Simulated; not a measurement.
# Au4Ho, a composed functional: a self-consistent calculation at fixed positions

Program: an electronic-structure code (development build), plane waves with its own PAW datasets. The cell matches entry 1510539 of the Crystallography Open Database, at 1.012 times its volume per atom.

## Input

Lengths are in Å, energies in eV and positions fractional. Keys for the starting density, mixing and convergence are left out.

```yaml
crystal:
  lattice:
    - [-3.34047662, 3.34047662, 2.09564274]
    - [3.34047662, -3.34047662, 2.09564274]
    - [3.34047662, 3.34047662, -2.09564274]
  atoms:
    - { symbol: Au, position: [0.4, 0.2, 0.6] }
    - { symbol: Au, position: [0.2, 0.6, 0.8] }
    - { symbol: Au, position: [0.6, 0.8, 0.4] }
    - { symbol: Au, position: [0.8, 0.4, 0.2] }
    - { symbol: Ho, position: [0.0, 0.0, 0.0] }
kpoints:
  mp_grid: { grid: [5, 5, 4], shift: [0.0, 0.0, 0.0] }
magnetization:
  spin_polarized: false
scf:
  occupations: { method: fermi_dirac }
  lower_state_search: "off"
hamiltonian:
  pseudopotentials: { kind: paw }
  xc: { exchange: { pbe: 0.28, slater: 0.72 }, correlation: pbe }
basis:
  ecutwfc: 420
```

## Result

- Free energy: -62617.0042 eV per cell, -12523.4008 eV per atom (its zero depends on the PAW datasets)
- Energy extrapolated to zero smearing: -62616.6303 eV per cell
- Valence electrons: 97
- k-points at the start of the run: 51
- Spin: not polarised

Electrons near each atom are the smooth valence density's integral over a sphere (radii in Å: Au 1.40, Ho 1.40). The spheres may overlap, only waves up to 11 Å⁻¹ are summed, and the values aren't ionic charges.

| Atom | Electrons |
|---|---|
| Au 1 | 17.82 |
| Au 2 | 17.82 |
| Au 3 | 17.82 |
| Au 4 | 17.82 |
| Ho 5 | 19.05 |

Long-wave Fourier components of the smooth valence density, as its integral over the cell times exp(-iG·r), in electrons:

| h k l | d, Å | Re | Im |
|---|---|---|---|
| 1 -1 0 | 4.724 | 1.70 | 0.00 |
| 0 0 1 | 4.724 | 1.70 | 0.00 |
| 0 1 0 | 3.550 | 1.71 | 0.00 |
| 0 1 -1 | 3.550 | 1.70 | 0.00 |
| 1 0 0 | 3.550 | 1.71 | 0.00 |
| 1 0 -1 | 3.550 | 1.71 | 0.00 |
| 1 -1 1 | 3.341 | 1.71 | 0.00 |
| 1 -1 -1 | 3.341 | 1.71 | 0.00 |
| 2 -1 0 | 2.433 | 2.16 | 0.00 |
| 0 1 1 | 2.433 | 2.16 | 0.00 |
| 0 1 -2 | 2.433 | 48.8 | 0.00 |
| 1 0 1 | 2.433 | 48.8 | 0.00 |
| 1 0 -2 | 2.433 | 2.16 | 0.00 |
| 1 -2 0 | 2.433 | 48.8 | 0.00 |

This state isn't known to be the ground state.
